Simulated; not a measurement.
# Na4Pb2Zn10, r2SCAN: a self-consistent calculation at fixed positions

Program: an electronic-structure code (development build), plane waves with its own PAW datasets. The cell is disordered. It was generated, and needn't be a real material.

## Input

Lengths are in Å, energies in eV and positions fractional. Keys for the starting density, mixing and convergence are left out.

```yaml
crystal:
  lattice:
    - [6.685799, -0.438514, 0.333548]
    - [-0.256405, 6.465205, 1.040666]
    - [0.143098, 1.213565, 7.79319]
  atoms:
    - { symbol: Na, position: [0.815163, 0.834876, 0.91064] }
    - { symbol: Na, position: [0.900284, 0.17724, 0.530087] }
    - { symbol: Na, position: [0.333343, 0.894855, 0.433278] }
    - { symbol: Na, position: [0.586546, 0.532997, 0.359523] }
    - { symbol: Pb, position: [0.715159, 0.441501, 0.727967] }
    - { symbol: Pb, position: [0.402063, 0.850352, 0.067401] }
    - { symbol: Zn, position: [0.089818, 0.637811, 0.73973] }
    - { symbol: Zn, position: [0.528596, 0.455075, 0.03187] }
    - { symbol: Zn, position: [0.475303, 0.056129, 0.708665] }
    - { symbol: Zn, position: [0.294723, 0.316014, 0.833354] }
    - { symbol: Zn, position: [0.907556, 0.780093, 0.45816] }
    - { symbol: Zn, position: [0.716125, 0.059036, 0.250377] }
    - { symbol: Zn, position: [0.076903, 0.05477, 0.108142] }
    - { symbol: Zn, position: [0.03137, 0.640812, 0.208477] }
    - { symbol: Zn, position: [0.903063, 0.398658, 0.030641] }
    - { symbol: Zn, position: [0.229913, 0.315598, 0.265514] }
kpoints:
  mp_grid: { grid: [3, 3, 3], shift: [0.0, 0.5, 0.0] }
magnetization:
  spin_polarized: false
scf:
  occupations: { method: fermi_dirac }
  lower_state_search: "off"
hamiltonian:
  pseudopotentials: { kind: paw }
  xc: r2scan
basis:
  ecutwfc: 500
```

## Result

- Free energy: -63049.5367 eV per cell, -3940.5960 eV per atom (its zero depends on the PAW datasets)
- Energy extrapolated to zero smearing: -63049.4438 eV per cell
- Valence electrons: 184
- k-points at the start of the run: 14
- Spin: not polarised

Electrons near each atom are the smooth valence density's integral over a sphere (radii in Å: Na 1.40, Pb 1.40, Zn 1.40). The spheres may overlap, only waves up to 11 Å⁻¹ are summed, and the values aren't ionic charges.

| Atom | Electrons |
|---|---|
| Na 1 | 8.37 |
| Na 2 | 8.33 |
| Na 3 | 8.37 |
| Na 4 | 8.34 |
| Pb 5 | 12.22 |
| Pb 6 | 12.17 |
| Zn 7 | 11.26 |
| Zn 8 | 11.32 |
| Zn 9 | 11.11 |
| Zn 10 | 11.23 |
| Zn 11 | 11.33 |
| Zn 12 | 11.22 |
| Zn 13 | 11.40 |
| Zn 14 | 11.36 |
| Zn 15 | 11.47 |
| Zn 16 | 11.22 |

Long-wave Fourier components of the smooth valence density, as its integral over the cell times exp(-iG·r), in electrons:

| h k l | d, Å | Re | Im |
|---|---|---|---|
| 0 0 1 | 7.474 | 19.2 | -12.5 |
| 1 0 0 | 6.650 | 8.68 | 3.04 |
| 0 1 0 | 6.191 | -7.12 | -1.70 |
| 0 1 1 | 5.739 | -5.69 | -17.5 |
| 1 0 1 | 5.210 | -7.33 | -17.0 |
| 1 -1 0 | 4.827 | -2.43 | -16.5 |
| 1 0 -1 | 4.757 | 0.41 | 2.05 |
| 1 -1 -1 | 4.434 | -10.9 | 13.1 |
| 1 1 0 | 4.284 | -7.68 | 4.55 |
| 1 1 1 | 4.261 | -6.89 | -17.8 |
| 0 1 -1 | 4.166 | -15.8 | 1.75 |
| 0 1 2 | 3.768 | 3.22 | 4.50 |
| 1 -1 1 | 3.759 | 21.0 | -5.54 |
| 0 0 2 | 3.737 | -10.9 | -5.39 |

This state isn't known to be the ground state.
